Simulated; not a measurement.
# Cu2TmBr, PBE: a self-consistent calculation at fixed positions

Program: an electronic-structure code (development build), plane waves with its own PAW datasets. The cell is a known structure type with other elements put in, then strained and with its atoms displaced. It was generated, and needn't be a real material.

## Input

Lengths are in Å, energies in eV and positions fractional. Keys for the starting density, mixing and convergence are left out.

```yaml
crystal:
  lattice:
    - [0.063146, 3.342081, 3.197848]
    - [3.359173, -0.042893, 3.303888]
    - [3.347452, 3.4364, -0.031173]
  atoms:
    - { symbol: Cu, position: [0.332114, 0.187225, 0.198197] }
    - { symbol: Cu, position: [0.758119, 0.689507, 0.76216] }
    - { symbol: Tm, position: [0.550729, 0.418123, 0.434941] }
    - { symbol: Br, position: [0.974101, 0.971258, 0.040487] }
kpoints:
  mp_grid: { grid: [5, 5, 5], shift: [0.0, 0.0, 0.5] }
magnetization:
  spin_polarized: false
scf:
  occupations: { method: fermi_dirac }
  lower_state_search: "off"
hamiltonian:
  pseudopotentials: { kind: paw }
  xc: pbe
basis:
  ecutwfc: 420
```

## Result

- Free energy: -28943.9547 eV per cell, -7235.9887 eV per atom (its zero depends on the PAW datasets)
- Energy extrapolated to zero smearing: -28943.7677 eV per cell
- Valence electrons: 68
- k-points at the start of the run: 63
- Spin: not polarised

Electrons near each atom are the smooth valence density's integral over a sphere (radii in Å: Cu 1.40, Tm 1.40, Br 1.40). The spheres may overlap, only waves up to 11 Å⁻¹ are summed, and the values aren't ionic charges.

| Atom | Electrons |
|---|---|
| Cu 1 | 18.52 |
| Cu 2 | 18.43 |
| Tm 3 | 21.01 |
| Br 4 | 6.09 |

Long-wave Fourier components of the smooth valence density, as its integral over the cell times exp(-iG·r), in electrons:

| h k l | d, Å | Re | Im |
|---|---|---|---|
| 0 1 0 | 3.909 | -11.4 | -8.03 |
| 0 0 1 | 3.888 | -6.14 | -7.36 |
| 1 1 1 | 3.842 | -9.92 | -9.62 |
| 1 0 0 | 3.745 | -19.9 | 8.21 |
| 1 0 1 | 3.408 | -10.1 | 6.10 |
| 0 1 1 | 3.321 | -12.7 | -1.44 |
| 1 1 0 | 3.264 | -10.0 | 1.24 |
| 0 1 -1 | 2.408 | 39.7 | 8.75 |
| 1 1 2 | 2.398 | 32.7 | 20.0 |
| 1 -1 0 | 2.360 | 30.1 | -25.4 |
| 1 2 1 | 2.355 | 28.2 | 27.2 |
| 2 1 1 | 2.310 | 38.5 | 2.75 |
| 1 0 -1 | 2.301 | 32.1 | -17.2 |
| 1 0 2 | 2.071 | -13.6 | -5.94 |

This state isn't known to be the ground state.
